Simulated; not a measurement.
# Pt33, r2SCAN: a self-consistent calculation at fixed positions

Program: an electronic-structure code (development build), plane waves with its own PAW datasets. The cell is a slab in vacuum. It was generated, and needn't be a real material.

## Input

Lengths are in Å, energies in eV and positions fractional. Keys for the starting density, mixing and convergence are left out.

```yaml
crystal:
  lattice:
    - [2.719571, 0.0, 0.0]
    - [0.05905, 2.666915, 0.0]
    - [0.0, 0.0, 79.20559848]
  atoms:
    - { symbol: Pt, position: [0.784216, 0.30306, 0.10731565] }
    - { symbol: Pt, position: [0.323662, 0.820672, 0.13190933] }
    - { symbol: Pt, position: [0.794512, 0.243378, 0.15677292] }
    - { symbol: Pt, position: [0.218097, 0.790987, 0.18343658] }
    - { symbol: Pt, position: [0.734667, 0.288583, 0.21002517] }
    - { symbol: Pt, position: [0.223831, 0.755026, 0.23286439] }
    - { symbol: Pt, position: [0.769986, 0.256569, 0.25469714] }
    - { symbol: Pt, position: [0.228966, 0.780111, 0.28196906] }
    - { symbol: Pt, position: [0.709653, 0.330993, 0.30404702] }
    - { symbol: Pt, position: [0.210436, 0.764113, 0.33051014] }
    - { symbol: Pt, position: [0.774889, 0.318663, 0.35408689] }
    - { symbol: Pt, position: [0.233773, 0.774703, 0.37993035] }
    - { symbol: Pt, position: [0.746249, 0.209457, 0.4027002] }
    - { symbol: Pt, position: [0.264387, 0.811921, 0.42685859] }
    - { symbol: Pt, position: [0.77122, 0.283804, 0.45296246] }
    - { symbol: Pt, position: [0.217767, 0.775335, 0.4744293] }
    - { symbol: Pt, position: [0.694543, 0.297433, 0.50088578] }
    - { symbol: Pt, position: [0.238294, 0.777975, 0.52778229] }
    - { symbol: Pt, position: [0.736319, 0.266332, 0.55044094] }
    - { symbol: Pt, position: [0.215642, 0.721008, 0.57715688] }
    - { symbol: Pt, position: [0.791455, 0.315654, 0.59883946] }
    - { symbol: Pt, position: [0.272423, 0.737184, 0.62528263] }
    - { symbol: Pt, position: [0.724973, 0.264272, 0.64748984] }
    - { symbol: Pt, position: [0.272518, 0.819889, 0.67233633] }
    - { symbol: Pt, position: [0.790185, 0.279516, 0.69660592] }
    - { symbol: Pt, position: [0.220052, 0.768982, 0.72142674] }
    - { symbol: Pt, position: [0.727679, 0.32813, 0.74432489] }
    - { symbol: Pt, position: [0.286837, 0.786438, 0.76953634] }
    - { symbol: Pt, position: [0.73889, 0.261856, 0.79625988] }
    - { symbol: Pt, position: [0.294214, 0.764488, 0.81961422] }
    - { symbol: Pt, position: [0.765186, 0.261611, 0.8423356] }
    - { symbol: Pt, position: [0.292374, 0.72771, 0.86729804] }
    - { symbol: Pt, position: [0.805279, 0.315543, 0.89268435] }
kpoints:
  mp_grid: { grid: [7, 7, 1], shift: [0.5, 0.5, 0.0] }
magnetization:
  spin_polarized: false
scf:
  occupations: { method: fermi_dirac, width: 0.0215 }
  lower_state_search: "off"
hamiltonian:
  pseudopotentials: { kind: paw }
  xc: r2scan
efield:
  axis: 3
  dipole_correction: true
basis:
  ecutwfc: 500
```

## Result

- Free energy: -413704.4944 eV per cell, -12536.4998 eV per atom (its zero depends on the PAW datasets)
- Energy extrapolated to zero smearing: -413704.4546 eV per cell
- Valence electrons: 594
- k-points at the start of the run: 25
- Spin: not polarised

Electrons near each atom are the smooth valence density's integral over a sphere (radii in Å: Pt 1.40). The spheres may overlap, only waves up to 11 Å⁻¹ are summed, and the values aren't ionic charges.

| Atom | Electrons |
|---|---|
| Pt 1 | 17.02 |
| Pt 2 | 17.26 |
| Pt 3 | 17.20 |
| Pt 4 | 17.12 |
| Pt 5 | 17.32 |
| Pt 6 | 17.63 |
| Pt 7 | 17.40 |
| Pt 8 | 17.38 |
| Pt 9 | 17.40 |
| Pt 10 | 17.30 |
| Pt 11 | 17.32 |
| Pt 12 | 17.38 |
| Pt 13 | 17.48 |
| Pt 14 | 17.29 |
| Pt 15 | 17.47 |
| Pt 16 | 17.45 |
| Pt 17 | 17.11 |
| Pt 18 | 17.31 |
| Pt 19 | 17.33 |
| Pt 20 | 17.48 |
| Pt 21 | 17.50 |
| Pt 22 | 17.41 |
| Pt 23 | 17.47 |
| Pt 24 | 17.32 |
| Pt 25 | 17.32 |
| Pt 26 | 17.42 |
| Pt 27 | 17.39 |
| Pt 28 | 17.19 |
| Pt 29 | 17.29 |
| Pt 30 | 17.51 |
| Pt 31 | 17.41 |
| Pt 32 | 17.23 |
| Pt 33 | 16.99 |

Long-wave Fourier components of the smooth valence density, as its integral over the cell times exp(-iG·r), in electrons:

| h k l | d, Å | Re | Im |
|---|---|---|---|
| 0 0 1 | 79.206 | -133 | 1.79 |
| 0 0 2 | 39.603 | -110 | 1.17 |
| 0 0 3 | 26.402 | -72.0 | 0.59 |
| 0 0 4 | 19.801 | -40.7 | -0.58 |
| 0 0 5 | 15.841 | -4.95 | -6.20 |
| 0 0 6 | 13.201 | 12.5 | 0.40 |
| 0 0 7 | 11.315 | 30.5 | 5.40 |
| 0 0 8 | 9.901 | 29.6 | 6.15 |
| 0 0 9 | 8.801 | 21.1 | -3.36 |
| 0 0 10 | 7.921 | 4.17 | -7.38 |
| 0 0 11 | 7.200 | -3.44 | -5.42 |
| 0 0 12 | 6.601 | -17.0 | 11.2 |
| 0 0 13 | 6.093 | -12.7 | 2.96 |
| 0 0 14 | 5.657 | -20.8 | -5.57 |

This state isn't known to be the ground state.
